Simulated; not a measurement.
# Sr4Zn4As6, r2SCAN: a self-consistent calculation at fixed positions

Program: an electronic-structure code (development build), plane waves with its own PAW datasets. The cell is a crystal's, with a point defect. It was generated, and needn't be a real material.

## Input

Lengths are in Å, energies in eV and positions fractional. Keys for the starting density, mixing and convergence are left out.

```yaml
crystal:
  lattice:
    - [-0.008417, 4.272523, 0.042942]
    - [8.005421, -2.152219, 0.198869]
    - [-1.286206, 2.041487, -9.506512]
  atoms:
    - { symbol: Sr, position: [0.271347, 0.862148, 0.330701] }
    - { symbol: Sr, position: [0.703663, 0.12615, 0.660883] }
    - { symbol: Sr, position: [0.392806, 0.742876, 0.94997] }
    - { symbol: Zn, position: [0.595643, 0.258242, 0.032483] }
    - { symbol: Zn, position: [0.026412, 0.773312, 0.683631] }
    - { symbol: Sr, position: [0.945736, 0.241508, 0.307261] }
    - { symbol: Zn, position: [0.423357, 0.468101, 0.649003] }
    - { symbol: Zn, position: [0.594737, 0.535227, 0.351235] }
    - { symbol: As, position: [0.104485, 0.015327, 0.873423] }
    - { symbol: As, position: [0.906378, 0.980101, 0.13239] }
    - { symbol: As, position: [0.12848, 0.509287, 0.210901] }
    - { symbol: As, position: [0.831005, 0.502036, 0.80076] }
    - { symbol: As, position: [0.384613, 0.228722, 0.466118] }
    - { symbol: As, position: [0.618842, 0.755258, 0.544936] }
kpoints:
  mp_grid: { grid: [5, 3, 2], shift: [0.0, 0.5, 0.5] }
magnetization:
  spin_polarized: false
scf:
  occupations: { method: fermi_dirac, width: 0.114 }
  lower_state_search: "off"
hamiltonian:
  pseudopotentials: { kind: paw }
  xc: r2scan
basis:
  ecutwfc: 500
```

## Result

- Free energy: -56716.8616 eV per cell, -4051.2044 eV per atom (its zero depends on the PAW datasets)
- Energy extrapolated to zero smearing: -56716.7919 eV per cell
- Valence electrons: 178
- k-points at the start of the run: 15
- Spin: not polarised

Electrons near each atom are the smooth valence density's integral over a sphere (radii in Å: Sr 1.40, Zn 1.40, As 1.40). The spheres may overlap, only waves up to 11 Å⁻¹ are summed, and the values aren't ionic charges.

| Atom | Electrons |
|---|---|
| Sr 1 | 8.11 |
| Sr 2 | 8.11 |
| Sr 3 | 8.06 |
| Zn 4 | 10.75 |
| Zn 5 | 11.41 |
| Sr 6 | 8.63 |
| Zn 7 | 11.34 |
| Zn 8 | 11.39 |
| As 9 | 14.10 |
| As 10 | 14.25 |
| As 11 | 14.31 |
| As 12 | 14.19 |
| As 13 | 14.47 |
| As 14 | 14.34 |

Long-wave Fourier components of the smooth valence density, as its integral over the cell times exp(-iG·r), in electrons:

| h k l | d, Å | Re | Im |
|---|---|---|---|
| 0 0 1 | 9.488 | -10.9 | 2.51 |
| 0 1 0 | 7.900 | -7.13 | 1.92 |
| 0 1 -1 | 6.616 | 26.4 | -4.68 |
| 0 1 1 | 5.642 | 2.15 | -3.13 |
| 0 0 2 | 4.744 | -10.5 | -3.13 |
| 0 1 -2 | 4.390 | 14.7 | -5.31 |
| 1 0 0 | 4.075 | -0.75 | 4.16 |
| 1 -1 1 | 4.055 | 5.83 | 2.73 |
| 1 -1 0 | 4.018 | 17.6 | -12.4 |
| 1 0 1 | 3.973 | 18.1 | -0.20 |
| 0 2 0 | 3.950 | 8.73 | -1.31 |
| 0 2 -1 | 3.874 | 22.7 | 5.20 |
| 0 1 2 | 3.806 | 25.9 | -10.0 |
| 1 0 -1 | 3.552 | 33.7 | 2.62 |

This state isn't known to be the ground state.
